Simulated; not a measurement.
# Au2Ag2Sn2, r2SCAN: a self-consistent calculation at fixed positions

Program: an electronic-structure code (development build), plane waves with its own PAW datasets. The cell is a known structure type with other elements put in, at an estimated volume. It was generated, and needn't be a real material.

## Input

Lengths are in Å, energies in eV and positions fractional. Keys for the starting density, mixing and convergence are left out.

```yaml
crystal:
  lattice:
    - [2.280899, 3.950632, 0.0]
    - [-2.280899, 3.950632, 0.0]
    - [0.0, 0.0, 7.144407]
  atoms:
    - { symbol: Au, position: [0.0, 0.0, 0.0] }
    - { symbol: Au, position: [0.0, 0.0, 0.5] }
    - { symbol: Ag, position: [0.3333, 0.3334, 0.6907] }
    - { symbol: Ag, position: [0.6666, 0.6667, 0.1907] }
    - { symbol: Sn, position: [0.3333, 0.3334, 0.2802] }
    - { symbol: Sn, position: [0.6666, 0.6667, 0.7802] }
kpoints:
  mp_grid: { grid: [5, 5, 3], shift: [0.0, 0.0, 0.0] }
magnetization:
  spin_polarized: false
scf:
  occupations: { method: tetrahedron }
  lower_state_search: "off"
hamiltonian:
  pseudopotentials: { kind: paw }
  xc: r2scan
basis:
  ecutwfc: 500
```

## Result

- Free energy: -53611.1732 eV per cell, -8935.1955 eV per atom (its zero depends on the PAW datasets)
- Valence electrons: 104
- k-points at the start of the run: 24
- Spin: not polarised

Electrons near each atom are the smooth valence density's integral over a sphere (radii in Å: Au 1.40, Ag 1.40, Sn 1.40). The spheres may overlap, only waves up to 11 Å⁻¹ are summed, and the values aren't ionic charges.

| Atom | Electrons |
|---|---|
| Au 1 | 17.75 |
| Au 2 | 17.75 |
| Ag 3 | 18.15 |
| Ag 4 | 18.15 |
| Sn 5 | 12.21 |
| Sn 6 | 12.21 |

Long-wave Fourier components of the smooth valence density, as its integral over the cell times exp(-iG·r), in electrons:

| h k l | d, Å | Re | Im |
|---|---|---|---|
| 1 0 0 | 3.951 | 3.80 | -0.01 |
| 0 1 0 | 3.951 | 3.80 | 0.01 |
| 1 1 0 | 3.951 | 3.81 | 0.00 |
| 0 0 2 | 3.572 | -11.1 | -12.2 |
| 1 0 1 | 3.457 | 6.88 | 11.7 |
| 1 0 -1 | 3.457 | -6.89 | 11.7 |
| 0 1 1 | 3.457 | 6.89 | 11.7 |
| 0 1 -1 | 3.457 | -6.88 | 11.7 |
| 1 1 1 | 3.457 | -6.89 | -11.7 |
| 1 1 -1 | 3.457 | 6.89 | -11.7 |
| 0 1 2 | 2.650 | 35.9 | 5.08 |
| 0 1 -2 | 2.650 | 35.9 | -5.09 |
| 1 0 2 | 2.650 | 35.9 | 5.09 |
| 1 0 -2 | 2.650 | 35.9 | -5.08 |

This state isn't known to be the ground state.
